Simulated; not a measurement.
# S2TbTe, a composed functional: a self-consistent calculation at fixed positions

Program: an electronic-structure code (development build), plane waves with its own PAW datasets. The cell is a known structure type with other elements put in, at an estimated volume. It was generated, and needn't be a real material.

## Input

Lengths are in Å, energies in eV and positions fractional. Keys for the starting density, mixing and convergence are left out.

```yaml
crystal:
  lattice:
    - [2.00638, 3.475145, 0.0]
    - [-2.00638, 3.475145, 0.0]
    - [0.0, -2.316763, 7.4907]
  atoms:
    - { symbol: S, position: [0.23272, 0.23272, 0.69816] }
    - { symbol: S, position: [0.76728, 0.76728, 0.30184] }
    - { symbol: Tb, position: [0.5, 0.5, 0.5] }
    - { symbol: Te, position: [0.0, 0.0, 0.0] }
kpoints:
  mp_grid: { grid: [5, 5, 3], shift: [0.0, 0.0, 0.5] }
magnetization:
  spin_polarized: false
scf:
  occupations: { method: fermi_dirac, width: 0.0454 }
  lower_state_search: "off"
hamiltonian:
  pseudopotentials: { kind: paw }
  xc:
    exchange: { pbe: { weight: 1.0, kappa: 1.088, mu: 0.2624 } }
    correlation: lyp
basis:
  ecutwfc: 420
```

## Result

- Free energy: -18839.3629 eV per cell, -4709.8407 eV per atom (its zero depends on the PAW datasets)
- Energy extrapolated to zero smearing: -18839.3253 eV per cell
- Valence electrons: 47
- k-points at the start of the run: 24
- Spin: not polarised

Electrons near each atom are the smooth valence density's integral over a sphere (radii in Å: S 1.32, Tb 1.40, Te 1.40). The spheres may overlap, only waves up to 11 Å⁻¹ are summed, and the values aren't ionic charges.

| Atom | Electrons |
|---|---|
| S 1 | 5.34 |
| S 2 | 5.34 |
| Tb 3 | 16.86 |
| Te 4 | 13.78 |

Long-wave Fourier components of the smooth valence density, as its integral over the cell times exp(-iG·r), in electrons:

| h k l | d, Å | Re | Im |
|---|---|---|---|
| 0 0 1 | 7.491 | -6.12 | 0.00 |
| 0 0 2 | 3.745 | 18.9 | 0.00 |
| 0 1 0 | 3.434 | -1.70 | 0.00 |
| 1 0 0 | 3.434 | -1.70 | 0.00 |
| 1 1 -1 | 3.434 | -1.70 | 0.00 |
| 1 1 0 | 3.320 | 16.4 | 0.00 |
| 0 1 -1 | 3.320 | 16.4 | 0.00 |
| 1 0 -1 | 3.320 | 16.4 | 0.00 |
| 0 1 1 | 2.955 | 25.4 | 0.00 |
| 1 0 1 | 2.955 | 25.4 | 0.00 |
| 1 1 -2 | 2.955 | 25.4 | 0.00 |
| 0 1 -2 | 2.749 | 0.18 | 0.00 |
| 1 0 -2 | 2.749 | 0.18 | 0.00 |
| 1 1 1 | 2.749 | 0.18 | 0.00 |

A later search on this cell and these settings reached a state 4.7 meV per atom lower, so the state above isn't the ground state.
